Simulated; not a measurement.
# NaCdZr2F10, a composed functional: a self-consistent calculation at fixed positions

Program: an electronic-structure code (development build), plane waves with its own PAW datasets. The cell is a crystal's, with a point defect. It was generated, and needn't be a real material.

## Input

Lengths are in Å, energies in eV and positions fractional. Keys for the starting density, mixing and convergence are left out.

```yaml
crystal:
  lattice:
    - [4.526326, 3.357064, 0.008054]
    - [4.525407, -3.355825, -0.007809]
    - [3.416352, -0.015949, -6.949356]
  atoms:
    - { symbol: Na, position: [0.998078, 0.995725, 0.991934] }
    - { symbol: Cd, position: [0.025664, 0.993015, 0.49997] }
    - { symbol: Zr, position: [0.498343, 0.506287, 0.773537] }
    - { symbol: Zr, position: [0.494926, 0.482845, 0.237765] }
    - { symbol: F, position: [0.497662, 0.506765, 0.49091] }
    - { symbol: F, position: [0.325828, 0.669711, 0.99989] }
    - { symbol: F, position: [0.66893, 0.326537, 0.014353] }
    - { symbol: F, position: [0.24543, 0.237245, 0.349265] }
    - { symbol: F, position: [0.747807, 0.749107, 0.661146] }
    - { symbol: F, position: [0.248748, 0.287213, 0.884364] }
    - { symbol: F, position: [0.750734, 0.711101, 0.113032] }
    - { symbol: F, position: [0.216049, 0.817047, 0.690976] }
    - { symbol: F, position: [0.79309, 0.178895, 0.308322] }
    - { symbol: F, position: [0.802037, 0.213937, 0.68884] }
kpoints:
  mp_grid: { grid: [4, 4, 3], shift: [0.0, 0.0, 0.5] }
magnetization:
  spin_polarized: false
scf:
  occupations: { method: fermi_dirac }
  lower_state_search: "off"
hamiltonian:
  pseudopotentials: { kind: paw }
  xc: { exchange: rpw86, correlation: pbe }
basis:
  ecutwfc: 420
```

## Result

- Free energy: -26410.7536 eV per cell, -1886.4824 eV per atom (its zero depends on the PAW datasets)
- Energy extrapolated to zero smearing: -26410.7066 eV per cell
- Valence electrons: 123
- k-points at the start of the run: 26
- Spin: not polarised

Electrons near each atom are the smooth valence density's integral over a sphere (radii in Å: Na 1.40, Cd 1.40, Zr 1.40, F 0.96). The spheres may overlap, only waves up to 11 Å⁻¹ are summed, and the values aren't ionic charges.

| Atom | Electrons |
|---|---|
| Na 1 | 8.44 |
| Cd 2 | 19.28 |
| Zr 3 | 10.40 |
| Zr 4 | 10.40 |
| F 5 | 6.77 |
| F 6 | 6.78 |
| F 7 | 6.79 |
| F 8 | 6.82 |
| F 9 | 6.75 |
| F 10 | 6.75 |
| F 11 | 6.74 |
| F 12 | 6.80 |
| F 13 | 6.74 |
| F 14 | 6.75 |

Long-wave Fourier components of the smooth valence density, as its integral over the cell times exp(-iG·r), in electrons:

| h k l | d, Å | Re | Im |
|---|---|---|---|
| 0 0 1 | 6.949 | -5.76 | 5.82 |
| 1 0 0 | 5.181 | -0.09 | 2.93 |
| 0 1 0 | 5.169 | -0.92 | -5.62 |
| 0 1 1 | 4.862 | -24.9 | 3.61 |
| 1 0 1 | 4.848 | -8.13 | 3.40 |
| 1 1 1 | 4.469 | -7.89 | 8.26 |
| 1 1 0 | 4.062 | 50.4 | -2.21 |
| 1 0 -1 | 3.691 | -14.6 | -1.49 |
| 0 1 -1 | 3.677 | -5.44 | -0.03 |
| 1 1 2 | 3.515 | 12.2 | -4.27 |
| 0 0 2 | 3.475 | 10.2 | -2.47 |
| 0 1 2 | 3.360 | 41.3 | 4.43 |
| 1 -1 0 | 3.356 | 42.0 | 0.20 |
| 1 0 2 | 3.348 | 38.5 | -7.77 |

This state isn't known to be the ground state.
